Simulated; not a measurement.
# Bi2Pd4O8Li2, a composed functional: a self-consistent calculation at fixed positions

Program: an electronic-structure code (development build), plane waves with its own PAW datasets. The cell is strained, with displaced atoms. It was generated, and needn't be a real material.

## Input

Lengths are in Å, energies in eV and positions fractional. Keys for the starting density, mixing and convergence are left out.

```yaml
crystal:
  lattice:
    - [6.90207, 0.016572, 0.00239]
    - [0.016572, 6.909355, -0.012254]
    - [0.001506, -0.007723, 4.354407]
  atoms:
    - { symbol: Bi, position: [0.239537, 0.250404, 0.460289] }
    - { symbol: Bi, position: [0.749864, 0.736092, 0.522457] }
    - { symbol: Pd, position: [0.003984, 0.020425, 0.96251] }
    - { symbol: Pd, position: [0.488417, 0.995139, 0.004235] }
    - { symbol: Pd, position: [0.521459, 0.496328, 0.992888] }
    - { symbol: Pd, position: [0.017038, 0.504607, 0.026169] }
    - { symbol: O, position: [0.245246, 0.956342, 0.247313] }
    - { symbol: O, position: [0.509009, 0.278061, 0.248057] }
    - { symbol: O, position: [0.279916, 0.516585, 0.241589] }
    - { symbol: O, position: [0.017287, 0.259414, 0.223129] }
    - { symbol: O, position: [0.76224, 0.053251, 0.790957] }
    - { symbol: O, position: [0.00208, 0.750531, 0.797496] }
    - { symbol: O, position: [0.752682, 0.498079, 0.744911] }
    - { symbol: O, position: [0.461744, 0.762239, 0.794043] }
    - { symbol: Li, position: [0.726025, 0.266781, 0.464774] }
    - { symbol: Li, position: [0.23414, 0.764277, 0.494841] }
kpoints:
  mp_grid: { grid: [3, 3, 4], shift: [0.5, 0.0, 0.5] }
magnetization:
  spin_polarized: false
scf:
  occupations: { method: methfessel_paxton, width: 0.0282 }
  lower_state_search: "off"
hamiltonian:
  pseudopotentials: { kind: paw }
  xc:
    exchange: { pbe: { weight: 1.0, kappa: 0.818, mu: 0.2421 } }
    correlation: { pbe: { weight: 1.0, beta: 0.064 } }
basis:
  ecutwfc: 420
```

## Result

- Free energy: -57796.4217 eV per cell, -3612.2764 eV per atom (its zero depends on the PAW datasets)
- Energy extrapolated to zero smearing: -57796.4217 eV per cell
- Valence electrons: 156
- k-points at the start of the run: 18
- Spin: not polarised

Electrons near each atom are the smooth valence density's integral over a sphere (radii in Å: Bi 1.40, Pd 1.40, O 0.95, Li 1.40). The spheres may overlap, only waves up to 11 Å⁻¹ are summed, and the values aren't ionic charges.

| Atom | Electrons |
|---|---|
| Bi 1 | 13.41 |
| Bi 2 | 13.09 |
| Pd 3 | 17.84 |
| Pd 4 | 17.63 |
| Pd 5 | 17.91 |
| Pd 6 | 17.69 |
| O 7 | 5.70 |
| O 8 | 5.79 |
| O 9 | 5.73 |
| O 10 | 5.92 |
| O 11 | 5.68 |
| O 12 | 5.75 |
| O 13 | 5.83 |
| O 14 | 5.70 |
| Li 15 | 3.63 |
| Li 16 | 3.91 |

Long-wave Fourier components of the smooth valence density, as its integral over the cell times exp(-iG·r), in electrons:

| h k l | d, Å | Re | Im |
|---|---|---|---|
| 0 1 0 | 6.909 | -2.62 | -1.24 |
| 1 0 0 | 6.902 | 0.51 | -2.81 |
| 1 1 0 | 4.895 | -11.1 | -5.44 |
| 1 -1 0 | 4.871 | 14.4 | -1.82 |
| 0 0 1 | 4.354 | 37.0 | -0.93 |
| 0 1 -1 | 3.690 | 20.7 | -5.29 |
| 1 0 1 | 3.684 | -21.8 | 1.39 |
| 1 0 -1 | 3.682 | 21.9 | -2.76 |
| 0 1 1 | 3.678 | -17.2 | 5.68 |
| 0 2 0 | 3.455 | 27.2 | -1.68 |
| 2 0 0 | 3.451 | 27.9 | -4.22 |
| 1 1 -1 | 3.257 | 11.9 | -6.48 |
| 1 -1 1 | 3.251 | -13.2 | 5.35 |
| 1 1 1 | 3.250 | 14.3 | 4.78 |

This state isn't known to be the ground state.
